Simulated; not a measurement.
# O7Al4Te, a composed functional: a self-consistent calculation at fixed positions

Program: an electronic-structure code (development build), plane waves with its own PAW datasets. The cell is a slab in vacuum. It was generated, and needn't be a real material.

## Input

Lengths are in Å, energies in eV and positions fractional. Keys for the starting density, mixing and convergence are left out.

```yaml
crystal:
  lattice:
    - [5.773511, 0.0, 0.0]
    - [2.957095, -4.900389, 0.0]
    - [0.0, 0.0, 16.856696]
  atoms:
    - { symbol: O, position: [0.848337, 0.866071, 0.090567] }
    - { symbol: O, position: [0.962221, 0.571015, 0.223375] }
    - { symbol: O, position: [0.043674, 0.031611, 0.223778] }
    - { symbol: O, position: [0.327158, 0.841721, 0.0822] }
    - { symbol: O, position: [0.347404, 0.376413, 0.071741] }
    - { symbol: O, position: [0.843257, 0.360603, 0.093495] }
    - { symbol: O, position: [0.548537, 0.008159, 0.223968] }
    - { symbol: Al, position: [0.697708, 0.725393, 0.059095] }
    - { symbol: Al, position: [0.170857, 0.700108, 0.055742] }
    - { symbol: Al, position: [0.692726, 0.187595, 0.048654] }
    - { symbol: Al, position: [0.810364, 0.866619, 0.191676] }
    - { symbol: Te, position: [0.226747, 0.200977, 0.154315] }
kpoints:
  mp_grid: { grid: [4, 4, 1], shift: [0.0, 0.5, 0.0] }
magnetization:
  spin_polarized: false
scf:
  occupations: { method: gaussian, width: 0.0115 }
  lower_state_search: "off"
hamiltonian:
  pseudopotentials: { kind: paw }
  xc: { exchange: { slater: 0.86, pbe: 0.14 }, correlation: pbe }
basis:
  ecutwfc: 420
```

## Result

- Free energy: -12661.8903 eV per cell, -1055.1575 eV per atom (its zero depends on the PAW datasets)
- Energy extrapolated to zero smearing: -12661.8903 eV per cell
- Valence electrons: 70
- k-points at the start of the run: 8
- Spin: not polarised

Electrons near each atom are the smooth valence density's integral over a sphere (radii in Å: O 0.95, Al 1.40, Te 1.40). The spheres may overlap, only waves up to 11 Å⁻¹ are summed, and the values aren't ionic charges.

| Atom | Electrons |
|---|---|
| O 1 | 6.17 |
| O 2 | 5.71 |
| O 3 | 5.49 |
| O 4 | 5.84 |
| O 5 | 5.93 |
| O 6 | 5.72 |
| O 7 | 5.89 |
| Al 8 | 4.01 |
| Al 9 | 5.38 |
| Al 10 | 3.85 |
| Al 11 | 6.82 |
| Te 12 | 14.40 |

Long-wave Fourier components of the smooth valence density, as its integral over the cell times exp(-iG·r), in electrons:

| h k l | d, Å | Re | Im |
|---|---|---|---|
| 0 0 1 | 16.857 | 41.0 | -48.1 |
| 0 0 2 | 8.428 | -7.09 | -45.2 |
| 0 0 3 | 5.619 | -20.0 | -13.6 |
| 1 1 0 | 5.006 | -14.6 | -1.60 |
| 1 0 0 | 4.943 | 8.01 | -8.31 |
| 0 1 0 | 4.900 | 9.72 | -7.61 |
| 1 1 1 | 4.799 | -7.46 | 13.4 |
| 1 1 -1 | 4.799 | -2.41 | -14.2 |
| 1 0 1 | 4.744 | -4.39 | -13.4 |
| 1 0 -1 | 4.744 | 8.36 | 2.40 |
| 0 1 1 | 4.706 | -4.04 | -13.6 |
| 0 1 -1 | 4.706 | 9.19 | 5.00 |
| 1 1 2 | 4.304 | 7.42 | 12.3 |
| 1 1 -2 | 4.304 | 13.9 | -7.08 |

This state isn't known to be the ground state.
